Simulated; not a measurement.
# RbO8CaSe2, PBEsol: a self-consistent calculation at fixed positions

Program: an electronic-structure code (development build), plane waves with its own PAW datasets. The cell is disordered. It was generated, and needn't be a real material.

## Input

Lengths are in Å, energies in eV and positions fractional. Keys for the starting density, mixing and convergence are left out.

```yaml
crystal:
  lattice:
    - [6.054777, 0.501389, -0.379134]
    - [0.884825, 5.392808, 0.730839]
    - [0.796742, 0.211257, 6.626094]
  atoms:
    - { symbol: Rb, position: [0.466227, 0.892065, 0.750273] }
    - { symbol: O, position: [0.290211, 0.379418, 0.931173] }
    - { symbol: O, position: [0.924643, 0.244443, 0.125535] }
    - { symbol: Ca, position: [0.97515, 0.736137, 0.104185] }
    - { symbol: O, position: [0.687848, 0.35503, 0.520355] }
    - { symbol: O, position: [0.614481, 0.121836, 0.178924] }
    - { symbol: O, position: [0.964399, 0.079678, 0.502783] }
    - { symbol: O, position: [0.383787, 0.82474, 0.225904] }
    - { symbol: Se, position: [0.963136, 0.341892, 0.763901] }
    - { symbol: Se, position: [0.2906, 0.496415, 0.478379] }
    - { symbol: O, position: [0.458875, 0.487786, 0.135375] }
    - { symbol: O, position: [0.91491, 0.729547, 0.520453] }
kpoints:
  mp_grid: { grid: [3, 4, 3], shift: [0.5, 0.5, 0.0] }
magnetization:
  spin_polarized: false
scf:
  occupations: { method: fermi_dirac, width: 0.0172 }
  lower_state_search: "off"
hamiltonian:
  pseudopotentials: { kind: paw }
  xc: pbesol
basis:
  ecutwfc: 420
```

## Result

- Free energy: -20320.8490 eV per cell, -1693.4041 eV per atom (its zero depends on the PAW datasets)
- Energy extrapolated to zero smearing: -20320.8426 eV per cell
- Valence electrons: 99
- k-points at the start of the run: 18
- Spin: not polarised

Electrons near each atom are the smooth valence density's integral over a sphere (radii in Å: Rb 1.40, O 0.95, Ca 1.40, Se 1.40). The spheres may overlap, only waves up to 11 Å⁻¹ are summed, and the values aren't ionic charges.

| Atom | Electrons |
|---|---|
| Rb 1 | 7.44 |
| O 2 | 5.25 |
| O 3 | 5.23 |
| Ca 4 | 8.21 |
| O 5 | 5.24 |
| O 6 | 5.15 |
| O 7 | 5.17 |
| O 8 | 5.24 |
| Se 9 | 14.52 |
| Se 10 | 14.49 |
| O 11 | 5.18 |
| O 12 | 5.27 |

Long-wave Fourier components of the smooth valence density, as its integral over the cell times exp(-iG·r), in electrons:

| h k l | d, Å | Re | Im |
|---|---|---|---|
| 0 0 1 | 6.565 | -7.17 | -0.47 |
| 1 0 0 | 5.920 | 9.12 | -5.82 |
| 0 1 0 | 5.282 | -18.7 | -10.1 |
| 0 1 1 | 4.514 | 16.5 | -6.11 |
| 1 1 0 | 4.474 | 5.62 | 5.71 |
| 1 0 1 | 4.437 | -2.30 | 12.4 |
| 1 0 -1 | 4.357 | 0.09 | -8.34 |
| 1 1 1 | 4.008 | 8.75 | -19.6 |
| 0 1 -1 | 3.807 | -3.78 | 2.54 |
| 1 -1 0 | 3.563 | -8.87 | 19.3 |
| 1 1 -1 | 3.449 | -23.4 | 7.37 |
| 0 0 2 | 3.283 | 5.08 | -13.7 |
| 1 -1 -1 | 3.280 | 2.96 | 1.14 |
| 0 1 2 | 3.033 | -8.92 | -1.67 |

This state isn't known to be the ground state.
